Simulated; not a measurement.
# Sn3La, BLYP: a self-consistent calculation at fixed positions

Program: an electronic-structure code (development build), plane waves with its own PAW datasets. The cell is a known structure type with other elements put in, at an estimated volume. It was generated, and needn't be a real material.

## Input

Lengths are in Å, energies in eV and positions fractional. Keys for the starting density, mixing and convergence are left out.

```yaml
crystal:
  lattice:
    - [4.794073, 0.0, 0.0]
    - [0.0, 4.794073, 0.0]
    - [0.0, 0.0, 4.794073]
  atoms:
    - { symbol: Sn, position: [0.0, 0.5, 0.5] }
    - { symbol: Sn, position: [0.5, 0.0, 0.5] }
    - { symbol: Sn, position: [0.5, 0.5, 0.0] }
    - { symbol: La, position: [0.0, 0.0, 0.0] }
kpoints:
  mp_grid: { grid: [4, 4, 4], shift: [0.0, 0.0, 0.0] }
magnetization:
  spin_polarized: false
scf:
  occupations: { method: gaussian, width: 0.0124 }
  lower_state_search: "off"
hamiltonian:
  pseudopotentials: { kind: paw }
  xc: blyp
basis:
  ecutwfc: 420
```

## Result

- Free energy: -24392.1948 eV per cell, -6098.0487 eV per atom (its zero depends on the PAW datasets)
- Energy extrapolated to zero smearing: -24392.1941 eV per cell
- Valence electrons: 53
- k-points at the start of the run: 10
- Spin: not polarised

Electrons near each atom are the smooth valence density's integral over a sphere (radii in Å: Sn 1.40, La 1.40). The spheres may overlap, only waves up to 11 Å⁻¹ are summed, and the values aren't ionic charges.

| Atom | Electrons |
|---|---|
| Sn 1 | 12.26 |
| Sn 2 | 12.26 |
| Sn 3 | 12.26 |
| La 4 | 8.27 |

Long-wave Fourier components of the smooth valence density, as its integral over the cell times exp(-iG·r), in electrons:

| h k l | d, Å | Re | Im |
|---|---|---|---|
| 0 0 1 | 4.794 | -3.93 | 0.00 |
| 0 1 0 | 4.794 | -3.93 | 0.00 |
| 1 0 0 | 4.794 | -3.93 | 0.00 |
| 0 1 1 | 3.390 | -4.23 | 0.00 |
| 0 1 -1 | 3.390 | -4.23 | 0.00 |
| 1 0 1 | 3.390 | -4.23 | 0.00 |
| 1 0 -1 | 3.390 | -4.23 | 0.00 |
| 1 1 0 | 3.390 | -4.23 | 0.00 |
| 1 -1 0 | 3.390 | -4.23 | 0.00 |
| 1 1 1 | 2.768 | 26.2 | 0.00 |
| 1 1 -1 | 2.768 | 26.2 | 0.00 |
| 1 -1 1 | 2.768 | 26.2 | 0.00 |
| 1 -1 -1 | 2.768 | 26.2 | 0.00 |
| 0 0 2 | 2.397 | 22.0 | 0.00 |

This state isn't known to be the ground state.
